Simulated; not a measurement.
# F6MgPd, a composed functional: a self-consistent calculation at fixed positions

Program: an electronic-structure code (development build), plane waves with its own PAW datasets. The cell is strained, with displaced atoms. It was generated, and needn't be a real material.

## Input

Lengths are in Å, energies in eV and positions fractional. Keys for the starting density, mixing and convergence are left out.

```yaml
crystal:
  lattice:
    - [2.534045, 4.272325, -0.02753]
    - [-2.571556, 4.293982, 0.055142]
    - [-0.06209, -2.841052, 4.458368]
  atoms:
    - { symbol: F, position: [0.247386, 0.602092, 0.765137] }
    - { symbol: F, position: [0.903138, 0.2467, 0.768697] }
    - { symbol: F, position: [0.60144, 0.91336, 0.774702] }
    - { symbol: F, position: [0.754272, 0.380817, 0.222725] }
    - { symbol: F, position: [0.088204, 0.75123, 0.219261] }
    - { symbol: F, position: [0.368486, 0.097609, 0.228601] }
    - { symbol: Mg, position: [0.522338, 0.485483, 0.501471] }
    - { symbol: Pd, position: [0.014593, 0.995144, 0.992161] }
kpoints:
  mp_grid: { grid: [5, 4, 4], shift: [0.0, 0.0, 0.0] }
magnetization:
  spin_polarized: false
scf:
  occupations: { method: fermi_dirac }
  lower_state_search: "off"
hamiltonian:
  pseudopotentials: { kind: paw }
  xc: { exchange: { b88: 0.51, slater: 0.49 }, correlation: pbe }
basis:
  ecutwfc: 420
```

## Result

- Free energy: -13585.2919 eV per cell, -1698.1615 eV per atom (its zero depends on the PAW datasets)
- Energy extrapolated to zero smearing: -13585.2918 eV per cell
- Valence electrons: 70
- k-points at the start of the run: 42
- Spin: not polarised

Electrons near each atom are the smooth valence density's integral over a sphere (radii in Å: F 0.96, Mg 1.40, Pd 1.40). The spheres may overlap, only waves up to 11 Å⁻¹ are summed, and the values aren't ionic charges.

| Atom | Electrons |
|---|---|
| F 1 | 6.67 |
| F 2 | 6.77 |
| F 3 | 6.68 |
| F 4 | 6.67 |
| F 5 | 6.70 |
| F 6 | 6.79 |
| Mg 7 | 9.39 |
| Pd 8 | 18.54 |

Long-wave Fourier components of the smooth valence density, as its integral over the cell times exp(-iG·r), in electrons:

| h k l | d, Å | Re | Im |
|---|---|---|---|
| 0 0 1 | 4.466 | 11.5 | 0.91 |
| 0 1 0 | 4.221 | 6.93 | -1.15 |
| 1 0 0 | 4.123 | 7.22 | -0.70 |
| 1 1 -1 | 4.072 | 7.29 | -0.97 |
| 1 0 -1 | 3.701 | 23.1 | -1.66 |
| 0 1 -1 | 3.626 | 22.7 | 0.78 |
| 1 1 0 | 3.619 | 22.5 | -1.28 |
| 0 1 1 | 2.707 | 15.3 | 1.33 |
| 1 1 -2 | 2.630 | 14.6 | -0.56 |
| 1 0 1 | 2.627 | 14.7 | -2.01 |
| 1 -1 0 | 2.552 | 1.96 | -2.76 |
| 1 2 -1 | 2.501 | 1.05 | -0.83 |
| 2 1 -1 | 2.483 | 2.36 | -4.26 |
| 1 0 -2 | 2.310 | 2.33 | 0.48 |

This state isn't known to be the ground state.
